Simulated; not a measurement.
# Sr2NCl, r2SCAN: a self-consistent calculation at fixed positions

Program: an electronic-structure code (development build), plane waves with its own PAW datasets. The cell is a crystal's, with a point defect. It was generated, and needn't be a real material.

## Input

Lengths are in Å, energies in eV and positions fractional. Keys for the starting density, mixing and convergence are left out.

```yaml
crystal:
  lattice:
    - [3.852933, -0.008001, 0.050114]
    - [-1.933395, 3.403095, -0.022696]
    - [0.097387, -2.261012, 7.119296]
  atoms:
    - { symbol: Sr, position: [0.212641, 0.48058, 0.663351] }
    - { symbol: Sr, position: [0.811039, 0.636178, 0.347988] }
    - { symbol: "N", position: [0.571552, 0.096584, 0.542105] }
    - { symbol: Cl, position: [0.987855, 0.976147, 0.025589] }
kpoints:
  mp_grid: { grid: [5, 6, 3], shift: [0.5, 0.0, 0.0] }
magnetization:
  spin_polarized: false
scf:
  occupations: { method: cold, width: 0.2773 }
  lower_state_search: "off"
hamiltonian:
  pseudopotentials: { kind: paw }
  xc: r2scan
basis:
  ecutwfc: 500
```

## Result

- Free energy: -8584.1426 eV per cell, -2146.0356 eV per atom (its zero depends on the PAW datasets)
- Energy extrapolated to zero smearing: -8584.1426 eV per cell
- Valence electrons: 32
- k-points at the start of the run: 46
- Spin: not polarised

Electrons near each atom are the smooth valence density's integral over a sphere (radii in Å: Sr 1.40, N 1.02, Cl 1.28). The spheres may overlap, only waves up to 11 Å⁻¹ are summed, and the values aren't ionic charges.

| Atom | Electrons |
|---|---|
| Sr 1 | 8.32 |
| Sr 2 | 8.13 |
| N 3 | 4.85 |
| Cl 4 | 6.22 |

Long-wave Fourier components of the smooth valence density, as the integral over the cell of the density times exp(-iG·r), in electrons:

| h k l | d, Å | Re | Im |
|---|---|---|---|
| 0 0 1 | 7.119 | -7.74 | 0.67 |
| 0 0 2 | 3.559 | 3.36 | -3.24 |
| 0 1 -1 | 3.356 | 1.02 | 2.34 |
| 1 0 0 | 3.317 | 3.56 | 1.82 |
| 1 -1 0 | 3.305 | 1.84 | -0.37 |
| 0 1 0 | 3.240 | -1.30 | 1.61 |
| 1 -1 1 | 3.223 | -1.37 | -3.69 |
| 1 0 -1 | 3.171 | -2.13 | 0.60 |
| 0 1 -2 | 2.865 | 13.1 | -0.83 |
| 1 0 1 | 2.865 | 11.5 | -3.24 |
| 1 -1 -1 | 2.814 | 12.3 | 3.67 |
| 1 -1 2 | 2.668 | 6.25 | 1.42 |
| 0 1 1 | 2.662 | 7.30 | -0.43 |
| 1 0 -2 | 2.604 | 5.34 | 0.84 |

This state isn't known to be the ground state.
